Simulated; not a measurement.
# Ir6Y10, PBE: a self-consistent calculation at fixed positions

Program: an electronic-structure code (development build), plane waves with its own PAW datasets. The cell is a known structure type with other elements put in, then strained and with its atoms displaced. It was generated, and needn't be a real material.

## Input

Lengths are in Å, energies in eV and positions fractional. Keys for the starting density, mixing and convergence are left out.

```yaml
crystal:
  lattice:
    - [8.508711, -0.009857, 0.011814]
    - [-4.262892, 7.392917, 0.006824]
    - [0.008674, 0.010794, 6.26784]
  atoms:
    - { symbol: Ir, position: [0.597062, 0.994892, 0.231629] }
    - { symbol: Ir, position: [0.61502, 0.61875, 0.759658] }
    - { symbol: Ir, position: [0.984871, 0.568078, 0.230158] }
    - { symbol: Ir, position: [0.42325, 0.017081, 0.745969] }
    - { symbol: Ir, position: [0.403571, 0.431566, 0.226693] }
    - { symbol: Ir, position: [0.008708, 0.387954, 0.758573] }
    - { symbol: "Y", position: [0.262486, 0.989564, 0.252082] }
    - { symbol: "Y", position: [0.23166, 0.229839, 0.740031] }
    - { symbol: "Y", position: [0.996379, 0.222818, 0.245754] }
    - { symbol: "Y", position: [0.731003, 0.99705, 0.762004] }
    - { symbol: "Y", position: [0.766099, 0.757954, 0.261571] }
    - { symbol: "Y", position: [0.019945, 0.773112, 0.800571] }
    - { symbol: "Y", position: [0.333125, 0.654619, 0.03577] }
    - { symbol: "Y", position: [0.619802, 0.308464, 0.509876] }
    - { symbol: "Y", position: [0.64528, 0.339899, 0.993154] }
    - { symbol: "Y", position: [0.355551, 0.686839, 0.494192] }
kpoints:
  mp_grid: { grid: [3, 3, 3], shift: [0.5, 0.0, 0.0] }
magnetization:
  spin_polarized: false
scf:
  occupations: { method: fermi_dirac }
  lower_state_search: "off"
hamiltonian:
  pseudopotentials: { kind: paw }
  xc: pbe
basis:
  ecutwfc: 420
```

## Result

- Free energy: -110107.7776 eV per cell, -6881.7361 eV per atom (its zero depends on the PAW datasets)
- Energy extrapolated to zero smearing: -110107.5797 eV per cell
- Valence electrons: 212
- k-points at the start of the run: 14
- Spin: not polarised

Electrons near each atom are the smooth valence density's integral over a sphere (radii in Å: Ir 1.40, Y 1.40). The spheres may overlap, only waves up to 11 Å⁻¹ are summed, and the values aren't ionic charges.

| Atom | Electrons |
|---|---|
| Ir 1 | 15.94 |
| Ir 2 | 15.87 |
| Ir 3 | 15.82 |
| Ir 4 | 16.03 |
| Ir 5 | 15.98 |
| Ir 6 | 15.78 |
| Y 7 | 8.87 |
| Y 8 | 8.86 |
| Y 9 | 8.82 |
| Y 10 | 8.95 |
| Y 11 | 8.84 |
| Y 12 | 8.81 |
| Y 13 | 9.15 |
| Y 14 | 9.02 |
| Y 15 | 9.02 |
| Y 16 | 8.99 |

Long-wave Fourier components of the smooth valence density, as its integral over the cell times exp(-iG·r), in electrons:

| h k l | d, Å | Re | Im |
|---|---|---|---|
| 0 1 0 | 7.388 | -14.5 | -0.08 |
| 1 -1 0 | 7.381 | -16.6 | 5.21 |
| 1 0 0 | 7.366 | -24.2 | 1.06 |
| 0 0 1 | 6.268 | 9.34 | -1.53 |
| 0 1 1 | 4.788 | -0.37 | 7.36 |
| 1 0 1 | 4.783 | 1.69 | 1.17 |
| 1 -1 1 | 4.779 | 3.11 | 1.28 |
| 1 -1 -1 | 4.776 | -3.96 | -2.05 |
| 0 1 -1 | 4.771 | -10.1 | -3.40 |
| 1 0 -1 | 4.764 | 5.49 | 1.40 |
| 1 -2 0 | 4.267 | -19.4 | -6.10 |
| 1 1 0 | 4.258 | -21.7 | -1.35 |
| 2 -1 0 | 4.254 | -12.5 | 3.79 |
| 0 2 0 | 3.694 | 15.4 | -2.59 |

This state isn't known to be the ground state.
